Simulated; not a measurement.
# Cl6Ru2, r2SCAN: a self-consistent calculation at fixed positions

Program: an electronic-structure code (development build), plane waves with its own PAW datasets. The cell is strained, with displaced atoms. It was generated, and needn't be a real material.

## Input

Lengths are in Å, energies in eV and positions fractional. Keys for the starting density, mixing and convergence are left out.

```yaml
crystal:
  lattice:
    - [5.859194, -0.102306, 0.054472]
    - [-3.018197, 5.457068, -0.072707]
    - [0.050274, -0.04846, 5.596113]
  atoms:
    - { symbol: Cl, position: [0.306721, 0.99983, 0.24442] }
    - { symbol: Cl, position: [0.311282, 0.316017, 0.748426] }
    - { symbol: Cl, position: [0.995534, 0.304021, 0.251512] }
    - { symbol: Cl, position: [0.688267, 0.006906, 0.749204] }
    - { symbol: Cl, position: [0.692954, 0.68829, 0.246015] }
    - { symbol: Cl, position: [0.994471, 0.692336, 0.747346] }
    - { symbol: Ru, position: [0.996198, 0.992889, 0.999522] }
    - { symbol: Ru, position: [0.001602, 0.002312, 0.501802] }
kpoints:
  mp_grid: { grid: [4, 4, 3], shift: [0.5, 0.0, 0.5] }
magnetization:
  spin_polarized: false
scf:
  occupations: { method: gaussian, width: 0.0178 }
  lower_state_search: "off"
hamiltonian:
  pseudopotentials: { kind: paw }
  xc: r2scan
basis:
  ecutwfc: 500
```

## Result

- Free energy: -18288.5108 eV per cell, -2286.0639 eV per atom (its zero depends on the PAW datasets)
- Energy extrapolated to zero smearing: -18288.5107 eV per cell
- Valence electrons: 74
- k-points at the start of the run: 24
- Spin: not polarised

Electrons near each atom are the smooth valence density's integral over a sphere (radii in Å: Cl 1.28, Ru 1.40). The spheres may overlap, only waves up to 11 Å⁻¹ are summed, and the values aren't ionic charges.

| Atom | Electrons |
|---|---|
| Cl 1 | 6.35 |
| Cl 2 | 6.27 |
| Cl 3 | 6.26 |
| Cl 4 | 6.32 |
| Cl 5 | 6.30 |
| Cl 6 | 6.29 |
| Ru 7 | 15.38 |
| Ru 8 | 15.37 |

Long-wave Fourier components of the smooth valence density, as the integral over the cell of the density times exp(-iG·r), in electrons:

| h k l | d, Å | Re | Im |
|---|---|---|---|
| 0 0 1 | 5.595 | 0.11 | 0.20 |
| 0 1 0 | 5.403 | 29.6 | 0.17 |
| 1 -1 0 | 5.223 | 29.4 | -0.42 |
| 1 0 0 | 5.078 | 29.1 | 0.51 |
| 0 1 -1 | 3.919 | 0.12 | 0.85 |
| 1 -1 1 | 3.864 | 0.00 | -0.40 |
| 0 1 1 | 3.855 | 0.17 | 0.76 |
| 1 0 1 | 3.775 | -0.17 | 0.27 |
| 1 -1 -1 | 3.773 | 0.12 | -0.46 |
| 1 0 -1 | 3.746 | -0.19 | 0.45 |
| 1 -2 0 | 3.115 | 8.28 | -0.72 |
| 1 1 0 | 3.023 | 9.49 | 0.48 |
| 2 -1 0 | 2.928 | 9.48 | -0.37 |
| 0 0 2 | 2.797 | -0.92 | -0.68 |

This state isn't known to be the ground state.
